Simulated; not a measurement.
# Cr4Te2, r2SCAN: a self-consistent calculation at fixed positions

Program: an electronic-structure code (development build), plane waves with its own PAW datasets. The cell is a known structure type with other elements put in, at an estimated volume. It was generated, and needn't be a real material.

## Input

Lengths are in Å, energies in eV and positions fractional. Keys for the starting density, mixing and convergence are left out.

```yaml
crystal:
  lattice:
    - [5.06049509, 0.0, 0.0]
    - [0.0, 5.06049509, 0.0]
    - [0.0, 0.0, 3.98386216]
  atoms:
    - { symbol: Cr, position: [0.327, 0.327, 0.0] }
    - { symbol: Cr, position: [0.173, 0.827, 0.5] }
    - { symbol: Cr, position: [0.673, 0.673, 0.0] }
    - { symbol: Cr, position: [0.827, 0.173, 0.5] }
    - { symbol: Te, position: [0.0, 0.0, 0.0] }
    - { symbol: Te, position: [0.5, 0.5, 0.5] }
kpoints:
  mp_grid: { grid: [4, 4, 5], shift: [0.0, 0.0, 0.0] }
magnetization:
  spin_polarized: false
scf:
  occupations: { method: fermi_dirac, width: 0.1415 }
  lower_state_search: "off"
hamiltonian:
  pseudopotentials: { kind: paw }
  xc: r2scan
basis:
  ecutwfc: 500
```

## Result

- Free energy: -27509.0895 eV per cell, -4584.8483 eV per atom (its zero depends on the PAW datasets)
- Energy extrapolated to zero smearing: -27508.7448 eV per cell
- Valence electrons: 88
- k-points at the start of the run: 18
- Spin: not polarised

Electrons near each atom are the smooth valence density's integral over a sphere (radii in Å: Cr 1.40, Te 1.40). The spheres may overlap, only waves up to 11 Å⁻¹ are summed, and the values aren't ionic charges.

| Atom | Electrons |
|---|---|
| Cr 1 | 13.86 |
| Cr 2 | 13.86 |
| Cr 3 | 13.86 |
| Cr 4 | 13.86 |
| Te 5 | 15.01 |
| Te 6 | 15.01 |

Long-wave Fourier components of the smooth valence density, as its integral over the cell times exp(-iG·r), in electrons:

| h k l | d, Å | Re | Im |
|---|---|---|---|
| 1 1 0 | 3.578 | 30.6 | 0.00 |
| 1 -1 0 | 3.578 | 30.6 | 0.00 |
| 0 1 1 | 3.130 | 1.37 | 0.00 |
| 0 1 -1 | 3.130 | 1.37 | 0.00 |
| 1 0 1 | 3.130 | 1.37 | 0.00 |
| 1 0 -1 | 3.130 | 1.37 | 0.00 |
| 1 1 1 | 2.662 | -27.0 | 0.00 |
| 1 1 -1 | 2.662 | -27.0 | 0.00 |
| 1 -1 1 | 2.662 | 27.0 | 0.00 |
| 1 -1 -1 | 2.662 | 27.0 | 0.00 |
| 0 2 0 | 2.530 | -2.74 | 0.00 |
| 2 0 0 | 2.530 | -2.74 | 0.00 |
| 1 2 0 | 2.263 | 21.9 | 0.00 |
| 1 -2 0 | 2.263 | -21.9 | 0.00 |

This state isn't known to be the ground state.
